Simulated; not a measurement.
# Co6Mn2, PBE: a self-consistent calculation at fixed positions

Program: an electronic-structure code (development build), plane waves with its own PAW datasets. The cell is a known structure type with other elements put in, then strained and with its atoms displaced. It was generated, and needn't be a real material.

## Input

Lengths are in Å, energies in eV and positions fractional. Keys for the starting density, mixing and convergence are left out.

```yaml
crystal:
  lattice:
    - [5.113352, -0.007179, -0.00543]
    - [-0.005978, 4.244125, 0.012844]
    - [-0.004845, 0.013763, 4.522527]
  atoms:
    - { symbol: Co, position: [0.287767, 0.994539, 0.876853] }
    - { symbol: Co, position: [0.775924, 0.031851, 0.806505] }
    - { symbol: Co, position: [0.75084, 0.482786, 0.168801] }
    - { symbol: Co, position: [0.26152, 0.459547, 0.13887] }
    - { symbol: Mn, position: [0.980062, 0.995679, 0.330032] }
    - { symbol: Mn, position: [0.499162, 0.45051, 0.644167] }
    - { symbol: Co, position: [0.015417, 0.509149, 0.656936] }
    - { symbol: Co, position: [0.476386, 0.942398, 0.265887] }
kpoints:
  mp_grid: { grid: [4, 4, 4], shift: [0.5, 0.5, 0.0] }
magnetization:
  spin_polarized: false
scf:
  occupations: { method: fermi_dirac }
  lower_state_search: "off"
hamiltonian:
  pseudopotentials: { kind: paw }
  xc: pbe
basis:
  ecutwfc: 420
```

## Result

- Free energy: -38551.1113 eV per cell, -4818.8889 eV per atom (its zero depends on the PAW datasets)
- Energy extrapolated to zero smearing: -38550.7996 eV per cell
- Valence electrons: 132
- k-points at the start of the run: 32
- Spin: not polarised

Electrons near each atom are the smooth valence density's integral over a sphere (radii in Å: Co 1.39, Mn 1.40). The spheres may overlap, only waves up to 11 Å⁻¹ are summed, and the values aren't ionic charges.

| Atom | Electrons |
|---|---|
| Co 1 | 17.12 |
| Co 2 | 16.77 |
| Co 3 | 16.77 |
| Co 4 | 16.91 |
| Mn 5 | 14.65 |
| Mn 6 | 14.58 |
| Co 7 | 16.71 |
| Co 8 | 17.08 |

Long-wave Fourier components of the smooth valence density, as its integral over the cell times exp(-iG·r), in electrons:

| h k l | d, Å | Re | Im |
|---|---|---|---|
| 1 0 0 | 5.113 | -2.12 | -1.88 |
| 0 0 1 | 4.522 | 8.90 | -3.54 |
| 0 1 0 | 4.244 | -0.09 | -5.08 |
| 1 0 -1 | 3.391 | -5.11 | -12.7 |
| 1 0 1 | 3.384 | -8.02 | -0.22 |
| 1 -1 0 | 3.270 | -5.94 | 0.94 |
| 1 1 0 | 3.261 | -2.26 | -0.06 |
| 0 1 1 | 3.104 | 11.5 | -0.80 |
| 0 1 -1 | 3.085 | 1.20 | -3.82 |
| 1 -1 -1 | 2.658 | -3.61 | 2.13 |
| 1 1 1 | 2.649 | -15.6 | -3.45 |
| 1 -1 1 | 2.642 | -2.78 | -5.61 |
| 1 1 -1 | 2.641 | 8.15 | -7.86 |
| 2 0 0 | 2.557 | -3.41 | 14.3 |

This state isn't known to be the ground state.
